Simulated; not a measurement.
# SnF2N2H4, a composed functional: a self-consistent calculation at fixed positions

Program: an electronic-structure code (development build), plane waves with its own PAW datasets. The cell is a slab in vacuum. It was generated, and needn't be a real material.

## Input

Lengths are in Å, energies in eV and positions fractional. Keys for the starting density, mixing and convergence are left out.

```yaml
crystal:
  lattice:
    - [3.274107, 0.0, 0.0]
    - [-1.654446, -5.409125, 0.0]
    - [0.0, 0.0, 20.89930864]
  atoms:
    - { symbol: Sn, position: [0.877366, 0.82985, 0.53390464] }
    - { symbol: F, position: [0.091573, 0.12996, 0.48202284] }
    - { symbol: F, position: [0.74792, 0.53985, 0.59328798] }
    - { symbol: "N", position: [0.331887, 0.660694, 0.47986069] }
    - { symbol: "N", position: [0.4479, 0.976978, 0.58957245] }
    - { symbol: H, position: [0.363757, 0.730096, 0.43734794] }
    - { symbol: H, position: [0.640903, 0.2, 0.40671202] }
    - { symbol: H, position: [0.223594, 0.504759, 0.48347052] }
    - { symbol: H, position: [0.567499, 0.151512, 0.59131326] }
kpoints:
  mp_grid: { grid: [6, 4, 1], shift: [0.0, 0.0, 0.0] }
magnetization:
  spin_polarized: false
scf:
  occupations: { method: fermi_dirac }
  lower_state_search: "off"
hamiltonian:
  pseudopotentials: { kind: paw }
  xc:
    exchange: { pbe: { weight: 1.0, kappa: 0.92, mu: 0.1618 } }
    correlation: pbesol
efield:
  axis: 3
  dipole_correction: true
  amplitude: 0.161
basis:
  ecutwfc: 420
```

## Result

- Free energy: -8416.1327 eV per cell, -935.1259 eV per atom (its zero depends on the PAW datasets)
- Energy extrapolated to zero smearing: -8416.0339 eV per cell
- Valence electrons: 42
- k-points at the start of the run: 14
- Spin: not polarised

Electrons near each atom are the smooth valence density's integral over a sphere (radii in Å: Sn 1.40, F 0.96, N 1.02, H 0.66). The spheres may overlap, only waves up to 11 Å⁻¹ are summed, and the values aren't ionic charges.

| Atom | Electrons |
|---|---|
| Sn 1 | 12.71 |
| F 2 | 6.68 |
| F 3 | 6.68 |
| N 4 | 5.54 |
| N 5 | 4.95 |
| H 6 | 1.06 |
| H 7 | 0.40 |
| H 8 | 1.33 |
| H 9 | 1.08 |

Long-wave Fourier components of the smooth valence density, as its integral over the cell times exp(-iG·r), in electrons:

| h k l | d, Å | Re | Im |
|---|---|---|---|
| 0 0 1 | 20.899 | -38.8 | 7.56 |
| 0 0 2 | 10.450 | 30.4 | -12.6 |
| 0 0 3 | 6.966 | -19.5 | 13.5 |
| 0 1 0 | 5.409 | 5.31 | 10.6 |
| 0 1 1 | 5.237 | -8.63 | -10.1 |
| 0 1 -1 | 5.237 | -2.18 | -9.98 |
| 0 0 4 | 5.225 | 9.40 | -10.4 |
| 0 1 2 | 4.804 | 11.4 | 8.34 |
| 0 1 -2 | 4.804 | -0.12 | 8.70 |
| 0 1 3 | 4.272 | -12.9 | -5.45 |
| 0 1 -3 | 4.272 | 1.40 | -7.24 |
| 0 0 5 | 4.180 | -2.51 | 4.64 |
| 0 1 4 | 3.758 | 12.9 | 1.93 |
| 0 1 -4 | 3.758 | -1.89 | 5.95 |

This state isn't known to be the ground state.
